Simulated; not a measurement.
# B2Lu, RPBE: a self-consistent calculation at fixed positions

Program: an electronic-structure code (development build), plane waves with its own PAW datasets. The cell is a known structure type with other elements put in, at an estimated volume, with no exact symmetry. It was generated, and needn't be a real material.

## Input

Lengths are in Å, energies in eV and positions fractional. Keys for the starting density, mixing and convergence are left out.

```yaml
crystal:
  lattice:
    - [3.25362157, -0.00088571, 0.0174074]
    - [-1.62757806, 2.81636761, -0.03871291]
    - [0.01988535, -0.03958445, 3.68723453]
  atoms:
    - { symbol: B, position: [0.307513, 0.674286, 0.543596] }
    - { symbol: B, position: [0.679878, 0.326438, 0.499702] }
    - { symbol: Lu, position: [0.010061, 0.981976, 0.963703] }
kpoints:
  mp_grid: { grid: [6, 6, 5], shift: [0.0, 0.0, 0.0] }
magnetization:
  spin_polarized: false
scf:
  occupations: { method: fermi_dirac }
  lower_state_search: "off"
hamiltonian:
  pseudopotentials: { kind: paw }
  xc: rpbe
basis:
  ecutwfc: 420
```

## Result

- Free energy: -15060.2124 eV per cell, -5020.0708 eV per atom (its zero depends on the PAW datasets)
- Energy extrapolated to zero smearing: -15060.1963 eV per cell
- Valence electrons: 31
- k-points at the start of the run: 92
- Spin: not polarised

Electrons near each atom are the smooth valence density's integral over a sphere (radii in Å: B 1.15, Lu 1.40). The spheres may overlap, only waves up to 11 Å⁻¹ are summed, and the values aren't ionic charges.

| Atom | Electrons |
|---|---|
| B 1 | 3.12 |
| B 2 | 3.05 |
| Lu 3 | 23.28 |

Long-wave Fourier components of the smooth valence density, as the integral over the cell of the density times exp(-iG·r), in electrons:

| h k l | d, Å | Re | Im |
|---|---|---|---|
| 0 0 1 | 3.686 | 15.1 | 4.89 |
| 1 -1 0 | 2.817 | 14.6 | -2.98 |
| 1 0 0 | 2.817 | 15.5 | -1.10 |
| 0 1 0 | 2.815 | 15.3 | 1.89 |
| 0 1 -1 | 2.261 | 14.9 | -1.48 |
| 1 -1 1 | 2.260 | 14.9 | 0.63 |
| 1 0 -1 | 2.240 | 13.7 | -3.91 |
| 1 0 1 | 2.237 | 14.5 | 2.20 |
| 1 -1 -1 | 2.217 | 13.8 | -5.20 |
| 0 1 1 | 2.215 | 13.5 | 4.52 |
| 0 0 2 | 1.843 | 10.8 | 4.81 |
| 2 -1 0 | 1.627 | 9.61 | -2.28 |
| 1 -2 0 | 1.626 | 9.51 | -2.74 |
| 1 1 0 | 1.625 | 9.84 | 0.49 |

This state isn't known to be the ground state.
